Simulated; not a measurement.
# Cu2Si2Ho2, PBE: a self-consistent calculation at fixed positions

Program: an electronic-structure code (development build), plane waves with its own PAW datasets. The cell matches entry 1542218 of the Crystallography Open Database, at 0.997 times its volume per atom.

## Input

Lengths are in Å, energies in eV and positions fractional. Keys for the starting density, mixing and convergence are left out.

```yaml
crystal:
  lattice:
    - [4.132493, 0.0, 0.0]
    - [-2.066246, 3.578847, 0.0]
    - [0.0, 0.0, 7.346987]
  atoms:
    - { symbol: Cu, position: [0.3333, 0.6667, 0.25] }
    - { symbol: Cu, position: [0.6666, 0.3333, 0.75] }
    - { symbol: Si, position: [0.3333, 0.6667, 0.75] }
    - { symbol: Si, position: [0.6666, 0.3333, 0.25] }
    - { symbol: Ho, position: [0.0, 0.0, 0.0] }
    - { symbol: Ho, position: [0.0, 0.0, 0.5] }
kpoints:
  mp_grid: { grid: [5, 5, 3], shift: [0.0, 0.0, 0.5] }
magnetization:
  spin_polarized: false
scf:
  occupations: { method: fermi_dirac }
  lower_state_search: "off"
hamiltonian:
  pseudopotentials: { kind: paw }
  xc: pbe
basis:
  ecutwfc: 420
```

## Result

- Free energy: -37159.3117 eV per cell, -6193.2186 eV per atom (its zero depends on the PAW datasets)
- Energy extrapolated to zero smearing: -37158.6327 eV per cell
- Valence electrons: 88
- k-points at the start of the run: 18
- Spin: not polarised

Electrons near each atom are the smooth valence density's integral over a sphere (radii in Å: Cu 1.40, Si 1.40, Ho 1.40). The spheres may overlap, only waves up to 11 Å⁻¹ are summed, and the values aren't ionic charges.

| Atom | Electrons |
|---|---|
| Cu 1 | 18.80 |
| Cu 2 | 18.80 |
| Si 3 | 3.48 |
| Si 4 | 3.48 |
| Ho 5 | 19.00 |
| Ho 6 | 19.00 |

Long-wave Fourier components of the smooth valence density, as its integral over the cell times exp(-iG·r), in electrons:

| h k l | d, Å | Re | Im |
|---|---|---|---|
| 0 0 2 | 3.674 | -4.37 | 0.00 |
| 0 1 0 | 3.579 | 12.9 | 0.00 |
| 1 0 0 | 3.579 | 12.9 | -0.01 |
| 1 -1 0 | 3.579 | 12.9 | -0.01 |
| 0 1 1 | 3.217 | 23.7 | 0.00 |
| 0 1 -1 | 3.217 | -23.7 | 0.00 |
| 1 0 1 | 3.217 | -23.7 | -0.01 |
| 1 0 -1 | 3.217 | 23.7 | 0.01 |
| 1 -1 1 | 3.217 | 23.7 | 0.01 |
| 1 -1 -1 | 3.217 | -23.7 | -0.01 |
| 0 1 2 | 2.563 | 38.1 | 0.00 |
| 0 1 -2 | 2.563 | 38.1 | 0.00 |
| 1 0 2 | 2.563 | 38.1 | 0.00 |
| 1 0 -2 | 2.563 | 38.1 | 0.00 |

This state isn't known to be the ground state.
